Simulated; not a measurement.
# Se2FeCu, PBE with spin-orbit coupling: a self-consistent calculation at fixed positions

Program: an electronic-structure code (development build), plane waves with its own PAW datasets. The cell is a known structure type with other elements put in, at an estimated volume. It was generated, and needn't be a real material.

## Input

Lengths are in Å, energies in eV and positions fractional. Keys for the starting density, mixing and convergence are left out.

```yaml
crystal:
  lattice:
    - [3.667288, 0.0, 0.0]
    - [-1.833644, 3.175968, 0.0]
    - [-1.833644, 1.058656, 6.463653]
  atoms:
    - { symbol: Se, position: [0.0, 0.0, 0.0] }
    - { symbol: Se, position: [0.13, 0.87, 0.39] }
    - { symbol: Fe, position: [0.74, 0.26, 0.22] }
    - { symbol: Cu, position: [0.26, 0.74, 0.78] }
kpoints:
  mp_grid: { grid: [6, 6, 3], shift: [0.5, 0.5, 0.5] }
magnetization:
  noncollinear: true
  spin_orbit: true
scf:
  occupations: { method: fermi_dirac, width: 0.1007 }
hamiltonian:
  pseudopotentials: { kind: paw_fr }
  xc: pbe
basis:
  ecutwfc: 420
```

## Result

- Free energy: -22043.8380 eV per cell, -5510.9595 eV per atom (its zero depends on the PAW datasets)
- Energy extrapolated to zero smearing: -22043.7762 eV per cell
- Valence electrons: 67
- k-points at the start of the run: 33
- Spin: spinor wavefunctions, with every site's spin moment under 0.01 μB

Electrons near each atom are the smooth valence density's integral over a sphere (radii in Å: Se 1.40, Fe 1.40, Cu 1.40). The spheres may overlap, only waves up to 11 Å⁻¹ are summed, and the values aren't ionic charges.

| Atom | Electrons |
|---|---|
| Se 1 | 15.19 |
| Se 2 | 15.21 |
| Fe 3 | 15.85 |
| Cu 4 | 18.34 |

Long-wave Fourier components of the smooth valence density, as the integral over the cell of the density times exp(-iG·r), in electrons:

| h k l | d, Å | Re | Im |
|---|---|---|---|
| 0 0 1 | 6.464 | 9.38 | -6.25 |
| 0 0 2 | 3.232 | -11.6 | 12.4 |
| 0 1 0 | 3.134 | 17.1 | 11.2 |
| 1 0 0 | 3.134 | 17.1 | -11.2 |
| 1 -1 -1 | 3.134 | 17.1 | 11.2 |
| 0 1 1 | 3.018 | -15.7 | -10.4 |
| 1 0 -1 | 3.018 | -15.7 | 10.4 |
| 1 -1 0 | 3.018 | -15.7 | -10.4 |
| 1 -1 -2 | 2.657 | 23.6 | -0.47 |
| 0 1 -1 | 2.657 | 23.6 | -0.47 |
| 1 0 1 | 2.657 | 23.6 | 0.47 |
| 0 1 2 | 2.457 | -3.26 | 4.63 |
| 1 0 -2 | 2.457 | -3.26 | -4.63 |
| 1 -1 1 | 2.457 | -3.26 | 4.63 |

A later search on this cell and these settings reached a state 49 meV per atom lower, so the state above isn't the ground state.
